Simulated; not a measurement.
# Ge2BaAl2, PBE: a self-consistent calculation at fixed positions

Program: an electronic-structure code (development build), plane waves with its own PAW datasets. The cell is strained, with displaced atoms. It was generated, and needn't be a real material.

## Input

Lengths are in Å, energies in eV and positions fractional. Keys for the starting density, mixing and convergence are left out.

```yaml
crystal:
  lattice:
    - [0.062485, 4.159558, -0.029153]
    - [4.190845, 0.062485, -0.123384]
    - [2.32498, 2.157879, -6.640842]
  atoms:
    - { symbol: Ge, position: [0.376766, 0.365133, 0.265008] }
    - { symbol: Ge, position: [0.625833, 0.648573, 0.719804] }
    - { symbol: Ba, position: [0.982672, 0.01184, 0.996295] }
    - { symbol: Al, position: [0.756972, 0.234649, 0.496076] }
    - { symbol: Al, position: [0.246827, 0.746516, 0.505762] }
kpoints:
  mp_grid: { grid: [5, 5, 3], shift: [0.5, 0.5, 0.5] }
magnetization:
  spin_polarized: false
scf:
  occupations: { method: fermi_dirac }
  lower_state_search: "off"
hamiltonian:
  pseudopotentials: { kind: paw }
  xc: pbe
basis:
  ecutwfc: 420
```

## Result

- Free energy: -15616.2801 eV per cell, -3123.2560 eV per atom (its zero depends on the PAW datasets)
- Energy extrapolated to zero smearing: -15616.2571 eV per cell
- Valence electrons: 44
- k-points at the start of the run: 38
- Spin: not polarised

Electrons near each atom are the smooth valence density's integral over a sphere (radii in Å: Ge 1.40, Ba 1.40, Al 1.40). The spheres may overlap, only waves up to 11 Å⁻¹ are summed, and the values aren't ionic charges.

| Atom | Electrons |
|---|---|
| Ge 1 | 13.11 |
| Ge 2 | 13.20 |
| Ba 3 | 7.36 |
| Al 4 | 2.21 |
| Al 5 | 2.20 |

Long-wave Fourier components of the smooth valence density, as its integral over the cell times exp(-iG·r), in electrons:

| h k l | d, Å | Re | Im |
|---|---|---|---|
| 0 0 1 | 6.556 | -0.23 | 0.02 |
| 0 1 1 | 4.056 | -10.3 | -0.36 |
| 1 0 1 | 3.978 | -8.29 | 0.15 |
| 1 0 0 | 3.949 | -10.7 | 0.70 |
| 0 1 0 | 3.919 | -8.88 | 0.24 |
| 0 0 2 | 3.278 | -14.2 | -1.70 |
| 0 1 2 | 3.116 | 20.1 | 0.75 |
| 1 0 2 | 3.032 | 20.5 | 2.03 |
| 1 1 1 | 2.993 | 21.8 | 0.08 |
| 1 0 -1 | 2.993 | 18.8 | -0.56 |
| 0 1 -1 | 2.937 | 19.6 | -1.82 |
| 1 -1 0 | 2.907 | 21.2 | 1.32 |
| 1 1 2 | 2.778 | 0.24 | 0.13 |
| 1 -1 -1 | 2.690 | 2.60 | 0.37 |

This state isn't known to be the ground state.
